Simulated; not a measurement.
# Ge3LaBe, r2SCAN: a self-consistent calculation at fixed positions

Program: an electronic-structure code (development build), plane waves with its own PAW datasets. The cell is a known structure type with other elements put in, at an estimated volume. It was generated, and needn't be a real material.

## Input

Lengths are in Å, energies in eV and positions fractional. Keys for the starting density, mixing and convergence are left out.

```yaml
crystal:
  lattice:
    - [0.0, 4.291509, 0.0]
    - [4.291509, 0.0, 0.0]
    - [2.145755, 2.145755, -4.867943]
  atoms:
    - { symbol: Ge, position: [0.7702, 0.7702, 0.4596] }
    - { symbol: La, position: [0.3361, 0.3361, 0.3278] }
    - { symbol: Ge, position: [0.6008, 0.1008, 0.7984] }
    - { symbol: Ge, position: [0.1008, 0.6008, 0.7984] }
    - { symbol: Be, position: [0.0, 0.0, 0.0] }
kpoints:
  mp_grid: { grid: [5, 5, 4], shift: [0.0, 0.0, 0.0] }
magnetization:
  spin_polarized: false
scf:
  occupations: { method: cold, width: 0.02 }
  lower_state_search: "off"
hamiltonian:
  pseudopotentials: { kind: paw }
  xc: r2scan
basis:
  ecutwfc: 500
```

## Result

- Free energy: -19267.8550 eV per cell, -3853.5710 eV per atom (its zero depends on the PAW datasets)
- Energy extrapolated to zero smearing: -19267.8549 eV per cell
- Valence electrons: 55
- k-points at the start of the run: 33
- Spin: not polarised

Electrons near each atom are the smooth valence density's integral over a sphere (radii in Å: Ge 1.40, La 1.40, Be 1.31). The spheres may overlap, only waves up to 11 Å⁻¹ are summed, and the values aren't ionic charges.

| Atom | Electrons |
|---|---|
| Ge 1 | 13.17 |
| La 2 | 8.33 |
| Ge 3 | 13.07 |
| Ge 4 | 13.07 |
| Be 5 | 2.11 |

Long-wave Fourier components of the smooth valence density, as its integral over the cell times exp(-iG·r), in electrons:

| h k l | d, Å | Re | Im |
|---|---|---|---|
| 0 0 1 | 4.868 | -6.55 | 13.4 |
| 1 0 0 | 3.927 | -0.55 | 5.97 |
| 0 1 0 | 3.927 | -0.55 | 5.97 |
| 0 1 1 | 3.927 | -0.55 | -5.97 |
| 1 0 1 | 3.927 | -0.55 | -5.97 |
| 1 1 1 | 3.035 | -5.12 | 0.00 |
| 1 -1 0 | 3.035 | -5.13 | 0.00 |
| 0 1 2 | 2.588 | -0.01 | 8.37 |
| 0 1 -1 | 2.588 | -0.01 | -8.37 |
| 1 0 -1 | 2.588 | -0.01 | -8.37 |
| 1 0 2 | 2.588 | -0.01 | 8.37 |
| 1 1 0 | 2.575 | -14.8 | 21.6 |
| 1 1 2 | 2.575 | -14.8 | -21.6 |
| 1 -1 -1 | 2.575 | -14.8 | 21.6 |

This state isn't known to be the ground state.
